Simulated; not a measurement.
# SbCuSn3, PBE: a self-consistent calculation at fixed positions

Program: an electronic-structure code (development build), plane waves with its own PAW datasets. The cell is a known structure type with other elements put in, then strained and with its atoms displaced. It was generated, and needn't be a real material.

## Input

Lengths are in Å, energies in eV and positions fractional. Keys for the starting density, mixing and convergence are left out.

```yaml
crystal:
  lattice:
    - [-0.02288, 4.469828, -0.018683]
    - [4.425696, -0.02288, 0.002334]
    - [2.198479, 2.246921, -5.601334]
  atoms:
    - { symbol: Sb, position: [0.157072, 0.16082, 0.719185] }
    - { symbol: Cu, position: [0.518327, 0.514378, 0.977406] }
    - { symbol: Sn, position: [0.85901, 0.358531, 0.233889] }
    - { symbol: Sn, position: [0.393002, 0.888776, 0.263701] }
    - { symbol: Sn, position: [0.777978, 0.752487, 0.44753] }
kpoints:
  mp_grid: { grid: [4, 5, 3], shift: [0.5, 0.0, 0.5] }
magnetization:
  spin_polarized: false
scf:
  occupations: { method: fermi_dirac }
  lower_state_search: "off"
hamiltonian:
  pseudopotentials: { kind: paw }
  xc: pbe
basis:
  ecutwfc: 420
```

## Result

- Free energy: -31176.8451 eV per cell, -6235.3690 eV per atom (its zero depends on the PAW datasets)
- Energy extrapolated to zero smearing: -31176.8119 eV per cell
- Valence electrons: 76
- k-points at the start of the run: 30
- Spin: not polarised

Electrons near each atom are the smooth valence density's integral over a sphere (radii in Å: Sb 1.40, Cu 1.40, Sn 1.40). The spheres may overlap, only waves up to 11 Å⁻¹ are summed, and the values aren't ionic charges.

| Atom | Electrons |
|---|---|
| Sb 1 | 12.91 |
| Cu 2 | 18.41 |
| Sn 3 | 12.60 |
| Sn 4 | 12.63 |
| Sn 5 | 12.84 |

Long-wave Fourier components of the smooth valence density, as its integral over the cell times exp(-iG·r), in electrons:

| h k l | d, Å | Re | Im |
|---|---|---|---|
| 0 0 1 | 5.593 | 4.01 | -12.2 |
| 1 0 1 | 4.162 | -4.06 | 0.10 |
| 1 0 0 | 4.139 | -9.90 | 4.26 |
| 0 1 0 | 4.117 | -8.89 | 1.00 |
| 0 1 1 | 4.114 | -7.81 | -5.74 |
| 1 -1 0 | 3.161 | 15.5 | -1.27 |
| 1 1 1 | 3.129 | 15.9 | -2.05 |
| 1 0 2 | 2.875 | -21.5 | 6.21 |
| 0 1 -1 | 2.853 | -24.4 | -7.14 |
| 1 0 -1 | 2.852 | -25.5 | -6.60 |
| 0 1 2 | 2.850 | -28.6 | 11.5 |
| 0 0 2 | 2.796 | -3.15 | 5.29 |
| 1 -1 1 | 2.760 | 4.78 | 23.3 |
| 1 -1 -1 | 2.744 | 5.39 | -21.7 |

This state isn't known to be the ground state.
